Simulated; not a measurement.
# GaMn3C, a composed functional: a self-consistent calculation at fixed positions

Program: an electronic-structure code (development build), plane waves with its own PAW datasets. The cell is strained, with displaced atoms. It was generated, and needn't be a real material.

## Input

Lengths are in Å, energies in eV and positions fractional. Keys for the starting density, mixing and convergence are left out.

```yaml
crystal:
  lattice:
    - [3.954399, 0.044346, 0.027372]
    - [0.044346, 3.880235, -0.056432]
    - [0.027372, -0.056432, 3.879828]
  atoms:
    - { symbol: Ga, position: [0.01032, 0.981733, 0.995433] }
    - { symbol: Mn, position: [0.996031, 0.483205, 0.491893], spin: 4.5 }
    - { symbol: Mn, position: [0.496539, 0.983582, 0.509458], spin: -4.5 }
    - { symbol: Mn, position: [0.498205, 0.494273, 0.00045], spin: 4.5 }
    - { symbol: C, position: [0.514832, 0.479733, 0.516088] }
kpoints:
  mp_grid: { grid: [5, 5, 5], shift: [0, 0, 0] }
magnetization:
  spin_polarized: true
scf:
  occupations: { method: fermi_dirac }
hamiltonian:
  pseudopotentials: { kind: paw }
  xc:
    exchange: hjs_pbesol
    correlation: pbesol
    exx: { coeff: 0.341, omega: 0.243 }
basis:
  ecutwfc: 420
```

## Result

- Free energy: -15646.1567 eV per cell, -3129.2313 eV per atom (its zero depends on the PAW datasets)
- Energy extrapolated to zero smearing: -15646.1371 eV per cell
- Valence electrons: 62
- k-points at the start of the run: 63
- Spin: collinear
- Total spin moment of the cell: about 3.8 μB

Electrons near each atom are the smooth valence density's integral over a sphere (radii in Å: Ga 1.40, Mn 1.40, C 1.06). The spheres may overlap, only waves up to 11 Å⁻¹ are summed, and the values aren't ionic charges. The spin moments are the program's own, from other spheres that don't overlap.

| Atom | Electrons | Spin moment, μB |
|---|---|---|
| Ga 1 | 12.26 | -0.09 |
| Mn 2 | 14.88 | 3.33 |
| Mn 3 | 14.97 | -3.24 |
| Mn 4 | 14.96 | 3.27 |
| C 5 | 4.38 | -0.08 |

Long-wave Fourier components of the smooth valence density, as its integral over the cell times exp(-iG·r), in electrons:

| h k l | d, Å | Re | Im |
|---|---|---|---|
| 1 0 0 | 3.953 | -4.62 | -0.48 |
| 0 0 1 | 3.878 | -4.51 | 0.68 |
| 0 1 0 | 3.878 | -4.54 | 0.35 |
| 1 1 0 | 2.801 | 1.27 | -1.56 |
| 1 0 1 | 2.789 | 1.10 | -2.00 |
| 0 1 -1 | 2.784 | 1.15 | -0.17 |
| 1 0 -1 | 2.749 | 1.03 | 0.12 |
| 1 -1 0 | 2.737 | 0.95 | -0.71 |
| 0 1 1 | 2.703 | 0.88 | 2.04 |
| 1 1 -1 | 2.283 | 31.3 | 2.59 |
| 1 -1 1 | 2.269 | 31.2 | -2.27 |
| 1 1 1 | 2.259 | 31.0 | 3.16 |
| 1 -1 -1 | 2.205 | 30.3 | -2.79 |
| 2 0 0 | 1.977 | 30.3 | -0.27 |

This state isn't known to be the ground state.
